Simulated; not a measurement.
# Pt2Cu2As2SeS3, PBEsol: a self-consistent calculation at fixed positions

Program: an electronic-structure code (development build), plane waves with its own PAW datasets. The cell is a crystal's, with a point defect. It was generated, and needn't be a real material.

## Input

Lengths are in Å, energies in eV and positions fractional. Keys for the starting density, mixing and convergence are left out.

```yaml
crystal:
  lattice:
    - [3.846187, -0.094864, 0.026369]
    - [2.123582, -8.207766, 0.104938]
    - [-0.041085, 0.067642, -5.839472]
  atoms:
    - { symbol: Pt, position: [0.240816, 0.644845, 0.738959] }
    - { symbol: Pt, position: [0.876479, 0.370172, 0.260605] }
    - { symbol: Cu, position: [0.498089, 0.113562, 0.756414] }
    - { symbol: Cu, position: [0.644266, 0.894088, 0.276959] }
    - { symbol: As, position: [0.244629, 0.554204, 0.107311] }
    - { symbol: As, position: [0.808308, 0.481915, 0.647707] }
    - { symbol: Se, position: [0.479999, 0.158672, 0.344313] }
    - { symbol: S, position: [0.623533, 0.816983, 0.862406] }
    - { symbol: S, position: [0.145804, 0.760589, 0.34603] }
    - { symbol: S, position: [0.947866, 0.227852, 0.867016] }
kpoints:
  mp_grid: { grid: [5, 3, 3], shift: [0.0, 0.5, 0.5] }
magnetization:
  spin_polarized: false
scf:
  occupations: { method: fermi_dirac }
  lower_state_search: "off"
hamiltonian:
  pseudopotentials: { kind: paw }
  xc: pbesol
basis:
  ecutwfc: 420
```

## Result

- Free energy: -55652.4666 eV per cell, -5565.2467 eV per atom (its zero depends on the PAW datasets)
- Energy extrapolated to zero smearing: -55652.4267 eV per cell
- Valence electrons: 138
- k-points at the start of the run: 23
- Spin: not polarised

Electrons near each atom are the smooth valence density's integral over a sphere (radii in Å: Pt 1.40, Cu 1.40, As 1.40, Se 1.40, S 1.32). The spheres may overlap, only waves up to 11 Å⁻¹ are summed, and the values aren't ionic charges.

| Atom | Electrons |
|---|---|
| Pt 1 | 17.36 |
| Pt 2 | 17.03 |
| Cu 3 | 18.71 |
| Cu 4 | 19.07 |
| As 5 | 14.41 |
| As 6 | 14.38 |
| Se 7 | 15.16 |
| S 8 | 5.33 |
| S 9 | 5.73 |
| S 10 | 5.38 |

Long-wave Fourier components of the smooth valence density, as its integral over the cell times exp(-iG·r), in electrons:

| h k l | d, Å | Re | Im |
|---|---|---|---|
| 0 1 0 | 8.151 | -9.22 | -4.31 |
| 0 0 1 | 5.838 | -6.32 | -6.01 |
| 0 1 -1 | 4.797 | -2.28 | 11.8 |
| 0 1 1 | 4.697 | -7.41 | -0.91 |
| 0 2 0 | 4.076 | 7.54 | -13.9 |
| 1 1 0 | 3.781 | -23.8 | 16.4 |
| 1 0 0 | 3.700 | -20.6 | 7.03 |
| 0 2 -1 | 3.377 | -36.4 | -5.48 |
| 0 2 1 | 3.307 | 38.1 | -0.97 |
| 1 2 0 | 3.212 | -41.1 | 29.3 |
| 1 1 -1 | 3.200 | 6.91 | -4.52 |
| 1 1 1 | 3.148 | 7.56 | 15.8 |
| 1 0 -1 | 3.136 | -7.55 | -9.36 |
| 1 0 1 | 3.115 | 15.7 | -13.8 |

This state isn't known to be the ground state.
